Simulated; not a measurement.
# Sr4Cr4O8, PBE +U: a self-consistent calculation at fixed positions

Program: an electronic-structure code (development build), plane waves with its own PAW datasets. The cell is a known structure type with other elements put in, at an estimated volume. It was generated, and needn't be a real material.

## Input

Lengths are in Å, energies in eV and positions fractional. Keys for the starting density, mixing and convergence are left out.

```yaml
crystal:
  lattice:
    - [3.51676981, 0.0, -3.86795437]
    - [1.7583849, -8.05256502, 0.0]
    - [3.51676981, 0.0, 3.86795437]
  atoms:
    - { symbol: Sr, position: [0.0407, 0.3372, 0.2907], spin: 0.0 }
    - { symbol: Sr, position: [0.5407, 0.3372, 0.7907], spin: 0.0 }
    - { symbol: Sr, position: [0.4593, 0.6628, 0.2093], spin: 0.0 }
    - { symbol: Sr, position: [0.9593, 0.6628, 0.7093], spin: 0.0 }
    - { symbol: Cr, position: [0.4055, 0.878, 0.6555], spin: 3.0 }
    - { symbol: Cr, position: [0.9055, 0.878, 0.1555], spin: -3.0 }
    - { symbol: Cr, position: [0.0945, 0.122, 0.8445], spin: 3.0 }
    - { symbol: Cr, position: [0.5945, 0.122, 0.3445], spin: -3.0 }
    - { symbol: O, position: [0.3475, 0.11, 0.5975], spin: 0.0 }
    - { symbol: O, position: [0.8475, 0.11, 0.0975], spin: 0.0 }
    - { symbol: O, position: [0.1525, 0.89, 0.9025], spin: 0.0 }
    - { symbol: O, position: [0.6525, 0.89, 0.4025], spin: 0.0 }
    - { symbol: O, position: [0.464, 0.644, 0.714], spin: 0.0 }
    - { symbol: O, position: [0.964, 0.644, 0.214], spin: 0.0 }
    - { symbol: O, position: [0.036, 0.356, 0.786], spin: 0.0 }
    - { symbol: O, position: [0.536, 0.356, 0.286], spin: 0.0 }
kpoints:
  mp_grid: { grid: [4, 3, 4], shift: [0.0, 0.5, 0.0] }
magnetization:
  spin_polarized: true
scf:
  occupations: { method: fermi_dirac }
hamiltonian:
  pseudopotentials: { kind: paw }
  xc: pbe
  hubbard:
    projectors: all-electron-ortho-atomic
    sites: [{ species: Cr, l: d, u: 7.62, j: 0.98 }]
basis:
  ecutwfc: 420
```

## Result

- Free energy: -32229.2252 eV per cell, -2014.3266 eV per atom (its zero depends on the PAW datasets)
- Energy extrapolated to zero smearing: -32229.2252 eV per cell
- Valence electrons: 144
- k-points at the start of the run: 26
- Spin: collinear
- Total spin moment of the cell: about 0.0 μB

Electrons near each atom are the smooth valence density's integral over a sphere (radii in Å: Sr 1.40, Cr 1.40, O 0.95). The spheres may overlap, only waves up to 11 Å⁻¹ are summed, and the values aren't ionic charges. The spin moments are the program's own, from other spheres that don't overlap.

| Atom | Electrons | Spin moment, μB |
|---|---|---|
| Sr 1 | 8.19 | 0.00 |
| Sr 2 | 8.19 | 0.00 |
| Sr 3 | 8.19 | 0.00 |
| Sr 4 | 8.19 | 0.00 |
| Cr 5 | 14.29 | 2.76 |
| Cr 6 | 14.29 | -2.76 |
| Cr 7 | 14.29 | 2.76 |
| Cr 8 | 14.29 | -2.76 |
| O 9 | 5.88 | 0.00 |
| O 10 | 5.88 | 0.00 |
| O 11 | 5.88 | 0.00 |
| O 12 | 5.88 | 0.00 |
| O 13 | 5.73 | -0.01 |
| O 14 | 5.73 | 0.01 |
| O 15 | 5.73 | -0.01 |
| O 16 | 5.73 | 0.01 |

Long-wave Fourier components of the smooth valence density, as its integral over the cell times exp(-iG·r), in electrons:

| h k l | d, Å | Re | Im |
|---|---|---|---|
| 0 1 0 | 8.053 | 22.8 | 0.00 |
| 0 2 0 | 4.026 | -10.9 | 0.00 |
| 1 1 -1 | 3.487 | -12.5 | 0.00 |
| 1 -1 -1 | 3.487 | 12.5 | 0.00 |
| 1 0 1 | 3.436 | 54.1 | 0.00 |
| 1 1 1 | 3.436 | 54.1 | 0.00 |
| 1 -1 1 | 2.942 | 24.8 | 0.00 |
| 1 2 1 | 2.942 | 24.8 | 0.00 |
| 1 2 -1 | 2.789 | -16.7 | 0.00 |
| 1 -2 -1 | 2.789 | 16.7 | 0.00 |
| 0 3 0 | 2.684 | 0.34 | 0.00 |
| 0 0 2 | 2.569 | -35.1 | 0.00 |
| 2 0 0 | 2.569 | 35.1 | 0.00 |
| 0 1 2 | 2.569 | 35.1 | 0.00 |

This state isn't known to be the ground state.
